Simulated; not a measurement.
# CdSnNa2S4, LDA with spin-orbit coupling: a self-consistent calculation at fixed positions

Program: an electronic-structure code (development build), plane waves with its own PAW datasets. The cell matches entry 7011307 of the Crystallography Open Database, at 0.971 times its volume per atom.

## Input

Lengths are in Å, energies in eV and positions fractional. Keys for the starting density, mixing and convergence are left out.

```yaml
crystal:
  lattice:
    - [4.595463, 4.664282, 0.0]
    - [4.595463, -4.664282, 0.0]
    - [4.602494, 0.0, -4.629892]
  atoms:
    - { symbol: Cd, position: [0.0054, 0.9946, 0.5] }
    - { symbol: Sn, position: [0.25505, 0.74495, 0.0] }
    - { symbol: Na, position: [0.7966, 0.2034, 0.0] }
    - { symbol: Na, position: [0.5373, 0.4627, 0.5] }
    - { symbol: S, position: [0.6156, 0.8502, 0.9741] }
    - { symbol: S, position: [0.1498, 0.3844, 0.0259] }
    - { symbol: S, position: [0.3335, 0.0803, 0.5618] }
    - { symbol: S, position: [0.9197, 0.6665, 0.4382] }
kpoints:
  mp_grid: { grid: [4, 4, 4], shift: [0.0, 0.0, 0.0] }
magnetization:
  noncollinear: true
  spin_orbit: true
scf:
  occupations: { method: gaussian, width: 0.0166 }
hamiltonian:
  pseudopotentials: { kind: paw_fr }
  xc: lda
basis:
  ecutwfc: 420
```

## Result

- Free energy: -20419.4248 eV per cell, -2552.4281 eV per atom (its zero depends on the PAW datasets)
- Energy extrapolated to zero smearing: -20419.4248 eV per cell
- Valence electrons: 76
- k-points at the start of the run: 24
- Spin: spinor wavefunctions, with every site's spin moment under 0.01 μB

Electrons near each atom are the smooth valence density's integral over a sphere (radii in Å: Cd 1.40, Sn 1.40, Na 1.40, S 1.32). The spheres may overlap, only waves up to 11 Å⁻¹ are summed, and the values aren't ionic charges.

| Atom | Electrons |
|---|---|
| Cd 1 | 18.87 |
| Sn 2 | 12.55 |
| Na 3 | 8.24 |
| Na 4 | 8.38 |
| S 5 | 5.36 |
| S 6 | 5.36 |
| S 7 | 5.37 |
| S 8 | 5.37 |

Long-wave Fourier components of the smooth valence density, as its integral over the cell times exp(-iG·r), in electrons:

| h k l | d, Å | Re | Im |
|---|---|---|---|
| 0 1 1 | 5.349 | -8.75 | 7.49 |
| 1 0 1 | 5.349 | -8.75 | -7.49 |
| 0 1 0 | 5.343 | 12.5 | 5.00 |
| 1 0 0 | 5.343 | 12.5 | -5.00 |
| 1 -1 0 | 4.664 | 6.99 | 0.28 |
| 0 0 1 | 4.630 | -5.45 | 0.00 |
| 1 1 1 | 4.596 | -5.49 | 0.00 |
| 1 -1 1 | 3.286 | -34.0 | 20.1 |
| 1 -1 -1 | 3.286 | -34.0 | 20.1 |
| 0 2 1 | 3.273 | -35.3 | 3.24 |
| 2 0 1 | 3.273 | -35.3 | -3.24 |
| 1 1 2 | 3.264 | 25.4 | 0.00 |
| 1 1 0 | 3.259 | 25.4 | 0.00 |
| 1 -2 -1 | 2.807 | -11.7 | -0.89 |

This state isn't known to be the ground state.
